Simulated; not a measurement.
# Eu2In4P3, r2SCAN: a self-consistent calculation at fixed positions

Program: an electronic-structure code (development build), plane waves with its own PAW datasets. The cell is a crystal's, with a point defect. It was generated, and needn't be a real material.

## Input

Lengths are in Å, energies in eV and positions fractional. Keys for the starting density, mixing and convergence are left out.

```yaml
crystal:
  lattice:
    - [4.142628, 0.009283, 0.040118]
    - [-2.063275, 3.523202, -0.041963]
    - [0.172886, -0.108999, 18.194612]
  atoms:
    - { symbol: Eu, position: [0.072773, 0.04769, 0.007407] }
    - { symbol: Eu, position: [0.980857, 0.977561, 0.489506] }
    - { symbol: In, position: [0.67404, 0.337024, 0.177009] }
    - { symbol: In, position: [0.330261, 0.722615, 0.672424] }
    - { symbol: In, position: [0.632963, 0.334171, 0.340369] }
    - { symbol: In, position: [0.378166, 0.721255, 0.83223] }
    - { symbol: P, position: [0.365776, 0.577709, 0.104212] }
    - { symbol: P, position: [0.277668, 0.644475, 0.394693] }
    - { symbol: P, position: [0.654183, 0.382505, 0.893636] }
kpoints:
  mp_grid: { grid: [5, 5, 1], shift: [0.5, 0.0, 0.0] }
magnetization:
  spin_polarized: false
scf:
  occupations: { method: fermi_dirac, width: 0.104 }
  lower_state_search: standard
hamiltonian:
  pseudopotentials: { kind: paw }
  xc: r2scan
total_charge: -1
basis:
  ecutwfc: 500
```

## Result

- Free energy: -42265.7372 eV per cell, -4696.1930 eV per atom (its zero depends on the PAW datasets)
- Energy extrapolated to zero smearing: -42265.5242 eV per cell
- Valence electrons: 102
- k-points at the start of the run: 13
- Spin: not polarised

Electrons near each atom are the smooth valence density's integral over a sphere (radii in Å: Eu 1.40, In 1.40, P 1.39). The spheres may overlap, only waves up to 11 Å⁻¹ are summed, and the values aren't ionic charges.

| Atom | Electrons |
|---|---|
| Eu 1 | 14.85 |
| Eu 2 | 14.79 |
| In 3 | 11.49 |
| In 4 | 11.31 |
| In 5 | 11.57 |
| In 6 | 11.53 |
| P 7 | 4.70 |
| P 8 | 4.71 |
| P 9 | 4.60 |

Long-wave Fourier components of the smooth valence density, as its integral over the cell times exp(-iG·r), in electrons:

| h k l | d, Å | Re | Im |
|---|---|---|---|
| 0 0 1 | 18.191 | 2.97 | -4.61 |
| 0 0 2 | 9.095 | 9.05 | 6.68 |
| 0 0 3 | 6.064 | -1.30 | -9.26 |
| 0 0 4 | 4.548 | -1.18 | 4.90 |
| 0 0 5 | 3.638 | 0.80 | -6.15 |
| 1 0 0 | 3.579 | -2.97 | -5.38 |
| 1 -1 0 | 3.565 | 1.89 | -3.21 |
| 0 1 0 | 3.528 | 3.85 | 1.82 |
| 1 0 1 | 3.519 | 17.1 | -5.01 |
| 1 -1 1 | 3.513 | -18.6 | -5.35 |
| 1 0 -1 | 3.505 | -22.8 | -2.13 |
| 1 -1 -1 | 3.483 | 21.9 | 3.85 |
| 0 1 -1 | 3.471 | 22.5 | -10.6 |
| 0 1 1 | 3.455 | -26.5 | -0.82 |

This state isn't known to be the ground state.
